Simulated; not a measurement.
# Cu3NbS4, PBEsol: a self-consistent calculation at fixed positions

Program: an electronic-structure code (development build), plane waves with its own PAW datasets. The cell is strained, with displaced atoms. It was generated, and needn't be a real material.

## Input

Lengths are in Å, energies in eV and positions fractional. Keys for the starting density, mixing and convergence are left out.

```yaml
crystal:
  lattice:
    - [5.584349, 0.038011, -0.057336]
    - [0.038011, 5.592521, -0.0412]
    - [-0.057336, -0.0412, 5.641518]
  atoms:
    - { symbol: Cu, position: [0.494227, 0.997309, 0.005305] }
    - { symbol: Cu, position: [0.984321, 0.503755, 0.00825] }
    - { symbol: Cu, position: [0.006795, 0.978144, 0.494423] }
    - { symbol: Nb, position: [0.006683, 0.98919, 0.01149] }
    - { symbol: S, position: [0.242935, 0.228849, 0.236368] }
    - { symbol: S, position: [0.235623, 0.780815, 0.745924] }
    - { symbol: S, position: [0.743316, 0.773612, 0.21739] }
    - { symbol: S, position: [0.771075, 0.240083, 0.739662] }
kpoints:
  mp_grid: { grid: [3, 3, 3], shift: [0.5, 0.0, 0.5] }
magnetization:
  spin_polarized: false
scf:
  occupations: { method: fermi_dirac }
  lower_state_search: "off"
hamiltonian:
  pseudopotentials: { kind: paw }
  xc: pbesol
basis:
  ecutwfc: 420
```

## Result

- Free energy: -27805.5119 eV per cell, -3475.6890 eV per atom (its zero depends on the PAW datasets)
- Energy extrapolated to zero smearing: -27805.5118 eV per cell
- Valence electrons: 94
- k-points at the start of the run: 14
- Spin: not polarised

Electrons near each atom are the smooth valence density's integral over a sphere (radii in Å: Cu 1.40, Nb 1.40, S 1.32). The spheres may overlap, only waves up to 11 Å⁻¹ are summed, and the values aren't ionic charges.

| Atom | Electrons |
|---|---|
| Cu 1 | 18.73 |
| Cu 2 | 18.51 |
| Cu 3 | 18.71 |
| Nb 4 | 11.78 |
| S 5 | 5.46 |
| S 6 | 5.48 |
| S 7 | 5.53 |
| S 8 | 5.29 |

Long-wave Fourier components of the smooth valence density, as the integral over the cell of the density times exp(-iG·r), in electrons:

| h k l | d, Å | Re | Im |
|---|---|---|---|
| 0 0 1 | 5.640 | 28.8 | -2.69 |
| 0 1 0 | 5.592 | 30.1 | 3.68 |
| 1 0 0 | 5.583 | 28.8 | -0.11 |
| 1 0 -1 | 4.009 | -7.51 | 2.29 |
| 0 1 -1 | 4.000 | -7.28 | 0.62 |
| 1 1 0 | 3.978 | -7.36 | -1.24 |
| 0 1 1 | 3.943 | -7.02 | -1.36 |
| 1 0 1 | 3.928 | -7.59 | 0.94 |
| 1 -1 0 | 3.925 | -7.47 | -6.06 |
| 1 1 -1 | 3.289 | -39.1 | -15.2 |
| 1 -1 -1 | 3.228 | -36.5 | 10.9 |
| 1 -1 1 | 3.215 | -35.9 | -11.2 |
| 1 1 1 | 3.213 | -38.3 | 8.53 |
| 0 0 2 | 2.820 | 39.5 | -4.08 |

This state isn't known to be the ground state.
